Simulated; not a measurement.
# K2O6NH3, r2SCAN: a self-consistent calculation at fixed positions

Program: an electronic-structure code (development build), plane waves with its own PAW datasets. The cell is a known structure type with other elements put in, at an estimated volume. It was generated, and needn't be a real material.

## Input

Lengths are in Å, energies in eV and positions fractional. Keys for the starting density, mixing and convergence are left out.

```yaml
crystal:
  lattice:
    - [3.431218, 5.943043, 0.0]
    - [-3.431218, 5.943043, 0.0]
    - [0.0, 0.0, 3.778319]
  atoms:
    - { symbol: K, position: [0.3333, 0.3334, 0.0] }
    - { symbol: K, position: [0.6667, 0.6666, 0.0] }
    - { symbol: O, position: [0.1796, 0.0, 0.0] }
    - { symbol: O, position: [0.0, 0.8204, 0.0] }
    - { symbol: O, position: [0.8204, 0.1796, 0.0] }
    - { symbol: "N", position: [0.0, 0.0, 0.0] }
    - { symbol: O, position: [0.4486, 0.5514, 0.5] }
    - { symbol: O, position: [0.5514, 0.0, 0.5] }
    - { symbol: O, position: [0.0, 0.4486, 0.5] }
    - { symbol: H, position: [0.308161, 0.691839, 0.5] }
    - { symbol: H, position: [0.691839, 0.0, 0.5] }
    - { symbol: H, position: [0.0, 0.308161, 0.5] }
kpoints:
  mp_grid: { grid: [3, 3, 5], shift: [0.0, 0.0, 0.5] }
magnetization:
  spin_polarized: false
scf:
  occupations: { method: gaussian, width: 0.2716 }
  lower_state_search: "off"
hamiltonian:
  pseudopotentials: { kind: paw }
  xc: r2scan
basis:
  ecutwfc: 500
```

## Result

- Free energy: -6922.2835 eV per cell, -576.8570 eV per atom (its zero depends on the PAW datasets)
- Energy extrapolated to zero smearing: -6922.0441 eV per cell
- Valence electrons: 62
- k-points at the start of the run: 12
- Spin: not polarised

Electrons near each atom are the smooth valence density's integral over a sphere (radii in Å: K 1.40, O 0.95, N 1.02, H 0.66). The spheres may overlap, only waves up to 11 Å⁻¹ are summed, and the values aren't ionic charges.

| Atom | Electrons |
|---|---|
| K 1 | 7.86 |
| K 2 | 7.86 |
| O 3 | 6.00 |
| O 4 | 6.00 |
| O 5 | 6.00 |
| N 6 | 6.98 |
| O 7 | 5.68 |
| O 8 | 5.68 |
| O 9 | 5.68 |
| H 10 | 1.07 |
| H 11 | 1.07 |
| H 12 | 1.07 |

Long-wave Fourier components of the smooth valence density, as its integral over the cell times exp(-iG·r), in electrons:

| h k l | d, Å | Re | Im |
|---|---|---|---|
| 0 1 0 | 5.943 | 2.10 | 0.00 |
| 1 0 0 | 5.943 | 2.11 | 0.00 |
| 1 1 0 | 5.943 | 2.11 | 0.00 |
| 0 0 1 | 3.778 | 13.4 | 0.00 |
| 1 2 0 | 3.431 | 9.31 | 2.54 |
| 1 -1 0 | 3.431 | 9.31 | 2.54 |
| 2 1 0 | 3.431 | 9.31 | -2.54 |
| 0 1 1 | 3.188 | 10.3 | 0.00 |
| 0 1 -1 | 3.188 | 10.3 | 0.00 |
| 1 0 1 | 3.188 | 10.3 | 0.00 |
| 1 0 -1 | 3.188 | 10.3 | 0.00 |
| 1 1 1 | 3.188 | 10.3 | 0.00 |
| 1 1 -1 | 3.188 | 10.3 | 0.00 |
| 0 2 0 | 2.971 | 7.93 | 0.00 |

This state isn't known to be the ground state.
